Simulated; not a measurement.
# Pt4Zr4Ge4, r2SCAN: a self-consistent calculation at fixed positions

Program: an electronic-structure code (development build), plane waves with its own PAW datasets. The cell is strained, with displaced atoms. It was generated, and needn't be a real material.

## Input

Lengths are in Å, energies in eV and positions fractional. Keys for the starting density, mixing and convergence are left out.

```yaml
crystal:
  lattice:
    - [6.597956, -0.015566, 0.01083]
    - [-0.009293, 3.945401, 0.01268]
    - [0.012468, 0.02445, 7.618798]
  atoms:
    - { symbol: Pt, position: [0.114716, 0.26105, 0.043166] }
    - { symbol: Pt, position: [0.337188, 0.780884, 0.550739] }
    - { symbol: Pt, position: [0.692392, 0.245069, 0.459821] }
    - { symbol: Pt, position: [0.844058, 0.714455, 0.933011] }
    - { symbol: Zr, position: [0.05235, 0.271637, 0.69198] }
    - { symbol: Zr, position: [0.445795, 0.69308, 0.174979] }
    - { symbol: Zr, position: [0.572104, 0.255903, 0.815486] }
    - { symbol: Zr, position: [0.003684, 0.761515, 0.325181] }
    - { symbol: Ge, position: [0.20459, 0.249828, 0.383567] }
    - { symbol: Ge, position: [0.217815, 0.788168, 0.855439] }
    - { symbol: Ge, position: [0.707734, 0.151259, 0.143558] }
    - { symbol: Ge, position: [0.731467, 0.713655, 0.638886] }
kpoints:
  mp_grid: { grid: [3, 5, 3], shift: [0.0, 0.5, 0.5] }
magnetization:
  spin_polarized: false
scf:
  occupations: { method: fermi_dirac }
  lower_state_search: "off"
hamiltonian:
  pseudopotentials: { kind: paw }
  xc: r2scan
basis:
  ecutwfc: 500
```

## Result

- Free energy: -84146.5912 eV per cell, -7012.2159 eV per atom (its zero depends on the PAW datasets)
- Energy extrapolated to zero smearing: -84146.5308 eV per cell
- Valence electrons: 176
- k-points at the start of the run: 23
- Spin: not polarised

Electrons near each atom are the smooth valence density's integral over a sphere (radii in Å: Pt 1.40, Zr 1.40, Ge 1.40). The spheres may overlap, only waves up to 11 Å⁻¹ are summed, and the values aren't ionic charges.

| Atom | Electrons |
|---|---|
| Pt 1 | 17.28 |
| Pt 2 | 17.30 |
| Pt 3 | 17.29 |
| Pt 4 | 17.36 |
| Zr 5 | 10.37 |
| Zr 6 | 10.04 |
| Zr 7 | 10.20 |
| Zr 8 | 10.27 |
| Ge 9 | 13.75 |
| Ge 10 | 13.63 |
| Ge 11 | 13.49 |
| Ge 12 | 13.83 |

Long-wave Fourier components of the smooth valence density, as the integral over the cell of the density times exp(-iG·r), in electrons:

| h k l | d, Å | Re | Im |
|---|---|---|---|
| 0 0 1 | 7.619 | -2.25 | 5.45 |
| 1 0 0 | 6.598 | 9.40 | 1.85 |
| 1 0 1 | 4.996 | 11.9 | 3.01 |
| 1 0 -1 | 4.979 | 16.8 | 2.19 |
| 0 1 0 | 3.945 | 2.19 | 0.42 |
| 0 0 2 | 3.809 | 16.5 | 2.19 |
| 0 1 1 | 3.513 | -20.2 | -3.04 |
| 0 1 -1 | 3.494 | 19.8 | 5.59 |
| 1 -1 0 | 3.393 | -7.01 | 2.45 |
| 1 1 0 | 3.379 | 2.53 | -5.11 |
| 1 0 2 | 3.304 | 14.3 | 12.3 |
| 2 0 0 | 3.299 | -33.1 | -20.7 |
| 1 0 -2 | 3.294 | -8.10 | -12.7 |
| 1 -1 -1 | 3.104 | -4.07 | -0.16 |

This state isn't known to be the ground state.
